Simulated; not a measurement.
# K2Lu2Sb2, PBE: a self-consistent calculation at fixed positions

Program: an electronic-structure code (development build), plane waves with its own PAW datasets. The cell is a known structure type with other elements put in, at an estimated volume. It was generated, and needn't be a real material.

## Input

Lengths are in Å, energies in eV and positions fractional. Keys for the starting density, mixing and convergence are left out.

```yaml
crystal:
  lattice:
    - [5.077186, 0.0, 0.0]
    - [-2.538593, 4.396973, 0.0]
    - [0.0, 0.0, 8.236677]
  atoms:
    - { symbol: K, position: [0.3333, 0.6667, 0.0] }
    - { symbol: K, position: [0.6666, 0.3333, 0.5] }
    - { symbol: Lu, position: [0.0, 0.0, 0.159] }
    - { symbol: Lu, position: [0.0, 0.0, 0.659] }
    - { symbol: Sb, position: [0.3333, 0.6667, 0.391] }
    - { symbol: Sb, position: [0.6666, 0.3333, 0.891] }
kpoints:
  mp_grid: { grid: [4, 4, 3], shift: [0.0, 0.0, 0.5] }
magnetization:
  spin_polarized: false
scf:
  occupations: { method: gaussian, width: 0.0235 }
  lower_state_search: "off"
hamiltonian:
  pseudopotentials: { kind: paw }
  xc: pbe
basis:
  ecutwfc: 420
```

## Result

- Free energy: -45508.3384 eV per cell, -7584.7231 eV per atom (its zero depends on the PAW datasets)
- Energy extrapolated to zero smearing: -45508.3360 eV per cell
- Valence electrons: 98
- k-points at the start of the run: 17
- Spin: not polarised

Electrons near each atom are the smooth valence density's integral over a sphere (radii in Å: K 1.40, Lu 1.40, Sb 1.40). The spheres may overlap, only waves up to 11 Å⁻¹ are summed, and the values aren't ionic charges.

| Atom | Electrons |
|---|---|
| K 1 | 8.05 |
| K 2 | 8.05 |
| Lu 3 | 22.63 |
| Lu 4 | 22.63 |
| Sb 5 | 13.12 |
| Sb 6 | 13.12 |

Long-wave Fourier components of the smooth valence density, as its integral over the cell times exp(-iG·r), in electrons:

| h k l | d, Å | Re | Im |
|---|---|---|---|
| 0 1 0 | 4.397 | 22.6 | 0.00 |
| 1 0 0 | 4.397 | 22.6 | -0.01 |
| 1 -1 0 | 4.397 | 22.6 | -0.01 |
| 0 0 2 | 4.118 | 0.65 | -14.2 |
| 0 1 1 | 3.879 | 11.7 | -3.85 |
| 0 1 -1 | 3.879 | -11.7 | -3.85 |
| 1 0 1 | 3.879 | -11.7 | 3.84 |
| 1 0 -1 | 3.879 | 11.7 | 3.85 |
| 1 -1 1 | 3.879 | 11.7 | -3.84 |
| 1 -1 -1 | 3.879 | -11.7 | -3.85 |
| 0 1 2 | 3.006 | -20.9 | -39.7 |
| 0 1 -2 | 3.006 | -20.9 | 39.7 |
| 1 0 2 | 3.006 | -20.9 | -39.7 |
| 1 0 -2 | 3.006 | -20.9 | 39.7 |

This state isn't known to be the ground state.
